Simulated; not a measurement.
# SiSH2, revPBE: a self-consistent calculation at fixed positions

Program: an electronic-structure code (development build), plane waves with its own PAW datasets. The system is an isolated atom, molecule or cluster in a periodic box.

## Input

Lengths are in Å, energies in eV and positions fractional. Keys for the starting density, mixing and convergence are left out.

```yaml
crystal:
  lattice:
    - [12.603699, 0.0, 0.0]
    - [0.0, 13.397451, 0.0]
    - [0.0, 0.0, 12.142076]
  atoms:
    - { symbol: Si, position: [0.521351676, 0.47153552, 0.502057293] }
    - { symbol: S, position: [0.576152719, 0.601264164, 0.512057599] }
    - { symbol: H, position: [0.57216689, 0.398735836, 0.439961313] }
    - { symbol: H, position: [0.423847281, 0.445076176, 0.560038687] }
kpoints:
  mp_grid: { grid: [1, 1, 1], shift: [0.0, 0.0, 0.0] }
magnetization:
  spin_polarized: false
scf:
  occupations: { method: gaussian, width: 0.0221 }
  lower_state_search: "off"
hamiltonian:
  pseudopotentials: { kind: paw }
  xc: revpbe
basis:
  ecutwfc: 420
```

## Result

- Free energy: -1573.8479 eV per cell, -393.4620 eV per atom (its zero depends on the PAW datasets)
- Energy extrapolated to zero smearing: -1573.8479 eV per cell
- Valence electrons: 12
- k-points at the start of the run: 1
- Spin: not polarised

Electrons near each atom are the smooth valence density's integral over a sphere (radii in Å: Si 1.40, S 1.32, H 0.66). The spheres may overlap, only waves up to 11 Å⁻¹ are summed, and the values aren't ionic charges.

| Atom | Electrons |
|---|---|
| Si 1 | 4.20 |
| S 2 | 5.47 |
| H 3 | 0.78 |
| H 4 | 0.74 |

Long-wave Fourier components of the smooth valence density, as its integral over the cell times exp(-iG·r), in electrons:

| h k l | d, Å | Re | Im |
|---|---|---|---|
| 0 1 0 | 13.398 | -9.99 | 2.05 |
| 1 0 0 | 12.604 | -10.5 | 3.18 |
| 0 0 1 | 12.142 | -11.2 | 0.50 |
| 1 1 0 | 9.180 | 7.37 | -4.13 |
| 1 -1 0 | 9.180 | 10.1 | -0.82 |
| 0 1 1 | 8.997 | 8.96 | -2.41 |
| 0 1 -1 | 8.997 | 9.66 | -1.53 |
| 1 0 1 | 8.744 | 9.92 | -3.42 |
| 1 0 -1 | 8.744 | 9.60 | -2.57 |
| 1 1 1 | 7.323 | -6.70 | 4.05 |
| 1 1 -1 | 7.323 | -7.01 | 3.80 |
| 1 -1 1 | 7.323 | -9.91 | 1.38 |
| 1 -1 -1 | 7.323 | -8.99 | 0.11 |
| 0 2 0 | 6.699 | 5.28 | -2.61 |

This state isn't known to be the ground state.
